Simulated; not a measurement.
# In2I2Ga4Ru2, PBE: a self-consistent calculation at fixed positions

Program: an electronic-structure code (development build), plane waves with its own PAW datasets. The cell is a stack of two films. It was generated, and needn't be a real material.

## Input

Lengths are in Å, energies in eV and positions fractional. Keys for the starting density, mixing and convergence are left out.

```yaml
crystal:
  lattice:
    - [7.320758, 0.144818, -0.144599]
    - [0.104698, 5.270599, -0.17192]
    - [-0.140194, -0.230555, 7.095533]
  atoms:
    - { symbol: In, position: [0.627354, 0.396581, 0.223563] }
    - { symbol: In, position: [0.266652, 0.892554, 0.335985] }
    - { symbol: I, position: [0.071272, 0.391717, 0.076739] }
    - { symbol: I, position: [0.822542, 0.901219, 0.479566] }
    - { symbol: Ga, position: [0.679377, 0.935549, 0.793211] }
    - { symbol: Ga, position: [0.679949, 0.430529, 0.791631] }
    - { symbol: Ga, position: [0.015958, 0.67617, 0.78752] }
    - { symbol: Ga, position: [0.351724, 0.188051, 0.794676] }
    - { symbol: Ru, position: [0.019944, 0.180213, 0.781493] }
    - { symbol: Ru, position: [0.347825, 0.682117, 0.793415] }
kpoints:
  mp_grid: { grid: [3, 4, 3], shift: [0.5, 0.0, 0.5] }
magnetization:
  spin_polarized: false
scf:
  occupations: { method: fermi_dirac, width: 0.0373 }
  lower_state_search: "off"
hamiltonian:
  pseudopotentials: { kind: paw }
  xc: pbe
basis:
  ecutwfc: 420
```

## Result

- Free energy: -53107.0301 eV per cell, -5310.7030 eV per atom (its zero depends on the PAW datasets)
- Energy extrapolated to zero smearing: -53107.0137 eV per cell
- Valence electrons: 144
- k-points at the start of the run: 19
- Spin: not polarised

Electrons near each atom are the smooth valence density's integral over a sphere (radii in Å: In 1.40, I 1.40, Ga 1.40, Ru 1.40). The spheres may overlap, only waves up to 11 Å⁻¹ are summed, and the values aren't ionic charges.

| Atom | Electrons |
|---|---|
| In 1 | 11.26 |
| In 2 | 11.22 |
| I 3 | 15.31 |
| I 4 | 15.17 |
| Ga 5 | 12.12 |
| Ga 6 | 11.96 |
| Ga 7 | 12.20 |
| Ga 8 | 12.07 |
| Ru 9 | 15.33 |
| Ru 10 | 14.93 |

Long-wave Fourier components of the smooth valence density, as its integral over the cell times exp(-iG·r), in electrons:

| h k l | d, Å | Re | Im |
|---|---|---|---|
| 1 0 0 | 7.312 | 11.8 | 0.95 |
| 0 0 1 | 7.080 | 13.6 | 44.4 |
| 0 1 0 | 5.259 | -0.17 | -1.03 |
| 1 0 -1 | 5.185 | 3.53 | -14.0 |
| 1 0 1 | 4.994 | 2.77 | -9.46 |
| 0 1 -1 | 4.357 | -21.8 | -22.4 |
| 1 1 0 | 4.348 | 2.29 | -1.25 |
| 1 -1 0 | 4.195 | 0.00 | 4.41 |
| 0 1 1 | 4.099 | -26.5 | -14.0 |
| 1 1 -1 | 3.836 | -2.72 | -4.84 |
| 1 -1 1 | 3.657 | -22.1 | 10.9 |
| 2 0 0 | 3.656 | -7.23 | -6.76 |
| 1 1 1 | 3.587 | -15.2 | -15.3 |
| 1 -1 -1 | 3.564 | -1.02 | 0.73 |

This state isn't known to be the ground state.
